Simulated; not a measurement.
# Be2, a composed functional: a self-consistent calculation at fixed positions

Program: an electronic-structure code (development build), plane waves with its own PAW datasets. The cell matches entry 9012008 of the Crystallography Open Database, at 1.000 times its volume per atom.

## Input

Lengths are in Å, energies in eV and positions fractional. Keys for the starting density, mixing and convergence are left out.

```yaml
crystal:
  lattice:
    - [2.2859934, 0.0, 0.0]
    - [-1.1429967, 1.97972749, 0.0]
    - [0.0, 0.0, 3.58460326]
  atoms:
    - { symbol: Be, position: [0.33333, 0.66667, 0.25] }
    - { symbol: Be, position: [0.66666, 0.33333, 0.75] }
kpoints:
  mp_grid: { grid: [9, 9, 5], shift: [0.0, 0.0, 0.0] }
magnetization:
  spin_polarized: false
scf:
  occupations: { method: fermi_dirac }
  lower_state_search: "off"
hamiltonian:
  pseudopotentials: { kind: paw }
  xc:
    exchange: { pbe: { weight: 1.0, kappa: 0.796, mu: 0.1352 } }
    correlation: pbe
basis:
  ecutwfc: 420
```

## Result

- Free energy: -180.6405 eV per cell, -90.3203 eV per atom (its zero depends on the PAW datasets)
- Energy extrapolated to zero smearing: -180.6384 eV per cell
- Valence electrons: 4
- k-points at the start of the run: 36
- Spin: not polarised

Electrons near each atom are the smooth valence density's integral over a sphere (radii in Å: Be 1.31). The spheres may overlap, only waves up to 11 Å⁻¹ are summed, and the values aren't ionic charges.

| Atom | Electrons |
|---|---|
| Be 1 | 2.34 |
| Be 2 | 2.34 |

Long-wave Fourier components of the smooth valence density, as its integral over the cell times exp(-iG·r), in electrons:

| h k l | d, Å | Re | Im |
|---|---|---|---|
| 1 0 0 | 1.980 | -0.08 | 0.00 |
| 1 -1 0 | 1.980 | -0.08 | 0.00 |
| 0 1 0 | 1.980 | -0.08 | 0.00 |
| 0 0 2 | 1.792 | 0.07 | 0.00 |
| 1 0 1 | 1.733 | 0.09 | 0.00 |
| 1 0 -1 | 1.733 | -0.09 | 0.00 |
| 1 -1 1 | 1.733 | -0.09 | 0.00 |
| 1 -1 -1 | 1.733 | 0.09 | 0.00 |
| 0 1 1 | 1.733 | -0.09 | 0.00 |
| 0 1 -1 | 1.733 | 0.09 | 0.00 |
| 0 1 2 | 1.329 | -0.04 | 0.00 |
| 0 1 -2 | 1.329 | -0.04 | 0.00 |
| 1 0 2 | 1.329 | -0.04 | 0.00 |
| 1 0 -2 | 1.329 | -0.04 | 0.00 |

This state isn't known to be the ground state.
